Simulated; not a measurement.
# Sn2, r2SCAN: a self-consistent calculation at fixed positions

Program: an electronic-structure code (development build), plane waves with its own PAW datasets. The cell matches entry 9008570 of the Crystallography Open Database, at 1.031 times its volume per atom.

## Input

Lengths are in Å, energies in eV and positions fractional. Keys for the starting density, mixing and convergence are left out.

```yaml
crystal:
  lattice:
    - [-2.93931426, 2.93931426, 1.60351394]
    - [2.93931426, -2.93931426, 1.60351394]
    - [2.93931426, 2.93931426, -1.60351394]
  atoms:
    - { symbol: Sn, position: [0.0, 0.0, 0.0] }
    - { symbol: Sn, position: [0.75, 0.25, 0.5] }
kpoints:
  mp_grid: { grid: [6, 6, 4], shift: [0.5, 0.5, 0.0] }
magnetization:
  spin_polarized: false
scf:
  occupations: { method: fermi_dirac, width: 0.134 }
  lower_state_search: "off"
hamiltonian:
  pseudopotentials: { kind: paw }
  xc: r2scan
basis:
  ecutwfc: 500
```

## Result

- Free energy: -12077.0449 eV per cell, -6038.5224 eV per atom (its zero depends on the PAW datasets)
- Energy extrapolated to zero smearing: -12077.0178 eV per cell
- Valence electrons: 28
- k-points at the start of the run: 45
- Spin: not polarised

Electrons near each atom are the smooth valence density's integral over a sphere (radii in Å: Sn 1.40). The spheres may overlap, only waves up to 11 Å⁻¹ are summed, and the values aren't ionic charges.

| Atom | Electrons |
|---|---|
| Sn 1 | 12.18 |
| Sn 2 | 12.18 |

Long-wave Fourier components of the smooth valence density, as its integral over the cell times exp(-iG·r), in electrons:

| h k l | d, Å | Re | Im |
|---|---|---|---|
| 1 -1 1 | 2.939 | 15.9 | 0.00 |
| 1 -1 -1 | 2.939 | 15.9 | 0.00 |
| 0 1 0 | 2.815 | 7.69 | -7.69 |
| 0 1 -1 | 2.815 | 7.69 | 7.69 |
| 1 0 0 | 2.815 | 7.69 | 7.69 |
| 1 0 -1 | 2.815 | 7.69 | -7.69 |
| 0 0 2 | 2.078 | 10.9 | 0.00 |
| 2 -2 0 | 2.078 | 10.9 | 0.00 |
| 0 1 1 | 2.033 | 5.29 | 5.29 |
| 0 1 -2 | 2.033 | 5.29 | -5.29 |
| 1 0 1 | 2.033 | 5.29 | -5.29 |
| 1 0 -2 | 2.033 | 5.29 | 5.29 |
| 1 -2 0 | 2.033 | 5.29 | -5.29 |
| 1 -2 1 | 2.033 | 5.29 | 5.29 |

This state isn't known to be the ground state.
